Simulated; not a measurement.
# Rb2B2Cu, a composed functional: a self-consistent calculation at fixed positions

Program: an electronic-structure code (development build), plane waves with its own PAW datasets. The cell is a known structure type with other elements put in, at an estimated volume. It was generated, and needn't be a real material.

## Input

Lengths are in Å, energies in eV and positions fractional. Keys for the starting density, mixing and convergence are left out.

```yaml
crystal:
  lattice:
    - [0.0, 4.217541, 0.0]
    - [4.217541, 0.0, 0.0]
    - [2.108771, 2.108771, -6.65432]
  atoms:
    - { symbol: Rb, position: [0.3451, 0.3451, 0.3098] }
    - { symbol: Rb, position: [0.6549, 0.6549, 0.6902] }
    - { symbol: B, position: [0.1273, 0.1273, 0.7454] }
    - { symbol: B, position: [0.8727, 0.8727, 0.2546] }
    - { symbol: Cu, position: [0.0, 0.0, 0.0] }
kpoints:
  mp_grid: { grid: [5, 5, 3], shift: [0.5, 0.5, 0.0] }
magnetization:
  spin_polarized: false
scf:
  occupations: { method: fermi_dirac }
  lower_state_search: "off"
hamiltonian:
  pseudopotentials: { kind: paw }
  xc: { exchange: rpbe, correlation: none }
basis:
  ecutwfc: 420
```

## Result

- Free energy: -13338.5573 eV per cell, -2667.7115 eV per atom (its zero depends on the PAW datasets)
- Energy extrapolated to zero smearing: -13338.4782 eV per cell
- Valence electrons: 43
- k-points at the start of the run: 24
- Spin: not polarised

Electrons near each atom are the smooth valence density's integral over a sphere (radii in Å: Rb 1.40, B 1.15, Cu 1.40). The spheres may overlap, only waves up to 11 Å⁻¹ are summed, and the values aren't ionic charges.

| Atom | Electrons |
|---|---|
| Rb 1 | 7.53 |
| Rb 2 | 7.53 |
| B 3 | 2.85 |
| B 4 | 2.85 |
| Cu 5 | 19.30 |

Long-wave Fourier components of the smooth valence density, as its integral over the cell times exp(-iG·r), in electrons:

| h k l | d, Å | Re | Im |
|---|---|---|---|
| 0 0 1 | 6.654 | 12.4 | 0.00 |
| 0 1 0 | 4.021 | 12.6 | 0.00 |
| 0 1 1 | 4.021 | 12.6 | 0.00 |
| 1 0 0 | 4.021 | 12.6 | 0.00 |
| 1 0 1 | 4.021 | 12.6 | 0.00 |
| 0 0 2 | 3.327 | 5.11 | 0.00 |
| 0 1 2 | 3.057 | 20.8 | 0.00 |
| 0 1 -1 | 3.057 | 20.8 | 0.00 |
| 1 0 2 | 3.057 | 20.8 | 0.00 |
| 1 0 -1 | 3.057 | 20.8 | 0.00 |
| 1 1 1 | 2.982 | 25.4 | 0.00 |
| 1 -1 0 | 2.982 | 25.4 | 0.00 |
| 1 1 0 | 2.721 | 10.9 | 0.00 |
| 1 1 2 | 2.721 | 10.9 | 0.00 |

This state isn't known to be the ground state.
